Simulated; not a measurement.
# CsAs, a composed functional: a self-consistent calculation at fixed positions

Program: an electronic-structure code (development build), plane waves with its own PAW datasets. The cell is a known structure type with other elements put in, then strained and with its atoms displaced. It was generated, and needn't be a real material.

## Input

Lengths are in Å, energies in eV and positions fractional. Keys for the starting density, mixing and convergence are left out.

```yaml
crystal:
  lattice:
    - [4.401685, -0.00072, -0.008387]
    - [-0.00072, 4.433421, 0.073156]
    - [-0.008387, 0.073156, 4.336493]
  atoms:
    - { symbol: Cs, position: [0.496777, 0.508178, 0.49775] }
    - { symbol: As, position: [0.002962, 0.011144, 0.9975] }
kpoints:
  mp_grid: { grid: [4, 4, 4], shift: [0.5, 0.0, 0.0] }
magnetization:
  spin_polarized: false
scf:
  occupations: { method: fermi_dirac }
  lower_state_search: "off"
hamiltonian:
  pseudopotentials: { kind: paw }
  xc: { exchange: r2scan, correlation: pbe }
basis:
  ecutwfc: 500
```

## Result

- Free energy: -10548.8306 eV per cell, -5274.4153 eV per atom (its zero depends on the PAW datasets)
- Energy extrapolated to zero smearing: -10548.7839 eV per cell
- Valence electrons: 24
- k-points at the start of the run: 32
- Spin: not polarised

Electrons near each atom are the smooth valence density's integral over a sphere (radii in Å: Cs 1.40, As 1.40). The spheres may overlap, only waves up to 11 Å⁻¹ are summed, and the values aren't ionic charges.

| Atom | Electrons |
|---|---|
| Cs 1 | 6.70 |
| As 2 | 13.64 |

Long-wave Fourier components of the smooth valence density, as its integral over the cell times exp(-iG·r), in electrons:

| h k l | d, Å | Re | Im |
|---|---|---|---|
| 0 1 0 | 4.432 | 7.05 | -0.59 |
| 1 0 0 | 4.402 | 7.15 | -0.33 |
| 0 0 1 | 4.335 | 7.07 | 0.12 |
| 0 1 1 | 3.152 | 13.5 | -0.68 |
| 1 -1 0 | 3.123 | 13.4 | 0.76 |
| 1 1 0 | 3.123 | 13.4 | -1.01 |
| 1 0 -1 | 3.094 | 13.3 | -0.33 |
| 1 0 1 | 3.083 | 13.3 | 0.08 |
| 0 1 -1 | 3.048 | 13.1 | -1.06 |
| 1 -1 -1 | 2.566 | 6.79 | 0.20 |
| 1 1 1 | 2.559 | 6.76 | -0.61 |
| 1 1 -1 | 2.509 | 6.72 | -0.82 |
| 1 -1 1 | 2.503 | 6.75 | 0.42 |
| 0 2 0 | 2.216 | 8.88 | -1.21 |

This state isn't known to be the ground state.
